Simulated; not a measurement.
# Ni4La2, r2SCAN: a self-consistent calculation at fixed positions

Program: an electronic-structure code (development build), plane waves with its own PAW datasets. The cell matches entry 1538888 of the Crystallography Open Database, at 0.963 times its volume per atom.

## Input

Lengths are in Å, energies in eV and positions fractional. Keys for the starting density, mixing and convergence are left out.

```yaml
crystal:
  lattice:
    - [0.0, 3.57788998, 3.57788998]
    - [3.57788998, 0.0, 3.57788998]
    - [3.57788998, 3.57788998, 0.0]
  atoms:
    - { symbol: Ni, position: [0.625, 0.625, 0.625] }
    - { symbol: Ni, position: [0.125, 0.625, 0.625] }
    - { symbol: Ni, position: [0.625, 0.625, 0.125] }
    - { symbol: Ni, position: [0.625, 0.125, 0.625] }
    - { symbol: La, position: [0.0, 0.0, 0.0] }
    - { symbol: La, position: [0.25, 0.25, 0.25] }
kpoints:
  mp_grid: { grid: [4, 4, 4], shift: [0.0, 0.0, 0.0] }
magnetization:
  spin_polarized: false
scf:
  occupations: { method: gaussian, width: 0.0877 }
  lower_state_search: "off"
hamiltonian:
  pseudopotentials: { kind: paw }
  xc: r2scan
basis:
  ecutwfc: 500
```

## Result

- Free energy: -35911.9211 eV per cell, -5985.3202 eV per atom (its zero depends on the PAW datasets)
- Energy extrapolated to zero smearing: -35911.9139 eV per cell
- Valence electrons: 94
- k-points at the start of the run: 8
- Spin: not polarised

Electrons near each atom are the smooth valence density's integral over a sphere (radii in Å: Ni 1.38, La 1.40). The spheres may overlap, only waves up to 11 Å⁻¹ are summed, and the values aren't ionic charges.

| Atom | Electrons |
|---|---|
| Ni 1 | 17.90 |
| Ni 2 | 17.90 |
| Ni 3 | 17.90 |
| Ni 4 | 17.90 |
| La 5 | 8.51 |
| La 6 | 8.51 |

Long-wave Fourier components of the smooth valence density, as its integral over the cell times exp(-iG·r), in electrons:

| h k l | d, Å | Re | Im |
|---|---|---|---|
| 0 1 0 | 4.131 | -15.6 | 15.6 |
| 1 0 0 | 4.131 | -15.6 | 15.6 |
| 1 1 1 | 4.131 | -15.6 | -15.6 |
| 0 0 1 | 4.131 | -15.6 | 15.6 |
| 1 2 1 | 2.530 | 5.58 | 0.00 |
| 1 -1 0 | 2.530 | 5.58 | 0.00 |
| 2 1 1 | 2.530 | 5.58 | 0.00 |
| 0 1 -1 | 2.530 | 5.58 | 0.00 |
| 1 0 -1 | 2.530 | 5.58 | 0.00 |
| 1 1 2 | 2.530 | 5.58 | 0.00 |
| 0 2 1 | 2.158 | 17.6 | 17.6 |
| 1 1 -1 | 2.158 | 17.6 | -17.6 |
| 1 2 0 | 2.158 | 17.6 | 17.6 |
| 1 -1 1 | 2.158 | 17.6 | -17.6 |

This state isn't known to be the ground state.
